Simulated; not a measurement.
# Li2La2Se2, a composed functional: a self-consistent calculation at fixed positions

Program: an electronic-structure code (development build), plane waves with its own PAW datasets. The cell is a known structure type with other elements put in, at an estimated volume. It was generated, and needn't be a real material.

## Input

Lengths are in Å, energies in eV and positions fractional. Keys for the starting density, mixing and convergence are left out.

```yaml
crystal:
  lattice:
    - [4.4142, 0.0, 0.0]
    - [0.0, 4.4142, 0.0]
    - [0.0, 0.0, 7.076206]
  atoms:
    - { symbol: Li, position: [0.75, 0.25, 0.0] }
    - { symbol: Li, position: [0.25, 0.75, 0.0] }
    - { symbol: La, position: [0.25, 0.25, 0.6453] }
    - { symbol: La, position: [0.75, 0.75, 0.3547] }
    - { symbol: Se, position: [0.25, 0.25, 0.1996] }
    - { symbol: Se, position: [0.75, 0.75, 0.8004] }
kpoints:
  mp_grid: { grid: [2, 2, 2], shift: [0, 0, 0] }
magnetization:
  spin_polarized: false
scf:
  occupations: { method: fermi_dirac, width: 0.1454 }
hamiltonian:
  pseudopotentials: { kind: paw }
  xc: { exchange: pbesol, correlation: pbesol, exx: { coeff: 0.39 } }
basis:
  ecutwfc: 420
```

## Result

The hybrid ran on the mesh above. Its free energy and density were then corrected to a 4×4×3 mesh, by adding the change that a PBEsol run showed between the two meshes.

- Free energy: -23718.9346 eV per cell, -3953.1558 eV per atom (its zero depends on the PAW datasets)
- Valence electrons: 60
- k-points at the start of the run: 6
- Spin: not polarised

Electrons near each atom are the smooth valence density's integral over a sphere (radii in Å: Li 1.40, La 1.40, Se 1.40). The spheres may overlap, only waves up to 11 Å⁻¹ are summed, and the values aren't ionic charges.

| Atom | Electrons |
|---|---|
| Li 1 | 2.87 |
| Li 2 | 2.87 |
| La 3 | 8.16 |
| La 4 | 8.16 |
| Se 5 | 15.10 |
| Se 6 | 15.10 |

Long-wave Fourier components of the smooth valence density, as its integral over the cell times exp(-iG·r), in electrons:

| h k l | d, Å | Re | Im |
|---|---|---|---|
| 0 0 1 | 7.076 | 3.44 | 0.00 |
| 0 1 1 | 3.745 | -14.9 | 0.00 |
| 0 1 -1 | 3.745 | 14.9 | 0.00 |
| 1 0 1 | 3.745 | -14.9 | 0.00 |
| 1 0 -1 | 3.745 | 14.9 | 0.00 |
| 0 0 2 | 3.538 | -17.6 | 0.00 |
| 1 1 0 | 3.121 | -26.7 | 0.00 |
| 1 -1 0 | 3.121 | 26.7 | 0.00 |
| 1 1 1 | 2.856 | 1.20 | 0.00 |
| 1 1 -1 | 2.856 | 1.20 | 0.00 |
| 1 -1 1 | 2.856 | -1.20 | 0.00 |
| 1 -1 -1 | 2.856 | -1.20 | 0.00 |
| 0 1 2 | 2.761 | -18.8 | 0.00 |
| 0 1 -2 | 2.761 | 18.8 | 0.00 |

This state isn't known to be the ground state.
